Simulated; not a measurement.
# Au2Sm2, PBE: a self-consistent calculation at fixed positions

Program: an electronic-structure code (development build), plane waves with its own PAW datasets. The cell is strained, with displaced atoms. It was generated, and needn't be a real material.

## Input

Lengths are in Å, energies in eV and positions fractional. Keys for the starting density, mixing and convergence are left out.

```yaml
crystal:
  lattice:
    - [7.170477, -0.101622, -0.135532]
    - [-0.050811, 3.580446, -0.038169]
    - [-0.067766, -0.038169, 3.680522]
  atoms:
    - { symbol: Au, position: [0.013281, 0.997459, 0.996824] }
    - { symbol: Au, position: [0.501357, 0.010312, 0.990088] }
    - { symbol: Sm, position: [0.260497, 0.521465, 0.489874] }
    - { symbol: Sm, position: [0.744656, 0.50623, 0.509594] }
kpoints:
  mp_grid: { grid: [3, 5, 5], shift: [0.5, 0.5, 0.5] }
magnetization:
  spin_polarized: true
scf:
  occupations: { method: methfessel_paxton, width: 0.2044 }
hamiltonian:
  pseudopotentials: { kind: paw }
  xc: pbe
basis:
  ecutwfc: 420
```

## Result

- Free energy: -42790.5987 eV per cell, -10697.6497 eV per atom (its zero depends on the PAW datasets)
- Energy extrapolated to zero smearing: -42790.5870 eV per cell
- Valence electrons: 70
- k-points at the start of the run: 38
- Spin: collinear
- Total spin moment of the cell: about 11.9 μB

Electrons near each atom are the smooth valence density's integral over a sphere (radii in Å: Au 1.40, Sm 1.40). The spheres may overlap, only waves up to 11 Å⁻¹ are summed, and the values aren't ionic charges. The spin moments are the program's own, from other spheres that don't overlap.

| Atom | Electrons | Spin moment, μB |
|---|---|---|
| Au 1 | 17.88 | 0.03 |
| Au 2 | 17.93 | 0.04 |
| Sm 3 | 13.83 | 5.61 |
| Sm 4 | 13.80 | 5.65 |

Long-wave Fourier components of the smooth valence density, as its integral over the cell times exp(-iG·r), in electrons:

| h k l | d, Å | Re | Im |
|---|---|---|---|
| 1 0 0 | 7.165 | -1.45 | -1.28 |
| 0 0 1 | 3.678 | 6.68 | 1.10 |
| 2 0 0 | 3.582 | 6.50 | -1.82 |
| 0 1 0 | 3.579 | 6.67 | 1.12 |
| 1 0 -1 | 3.323 | 2.11 | -0.44 |
| 1 -1 0 | 3.239 | 0.01 | -1.94 |
| 1 0 1 | 3.223 | -0.22 | -1.46 |
| 1 1 0 | 3.165 | 1.80 | -0.10 |
| 2 0 -1 | 2.616 | 35.1 | -3.22 |
| 0 1 -1 | 2.593 | 35.0 | -2.64 |
| 2 -1 0 | 2.569 | 34.6 | -0.54 |
| 0 1 1 | 2.537 | 34.3 | -0.91 |
| 2 0 1 | 2.519 | 33.9 | -1.43 |
| 2 1 0 | 2.496 | 33.2 | -3.93 |

This state isn't known to be the ground state. An open f shell has many self-consistent states, and a run often ends in a higher one.
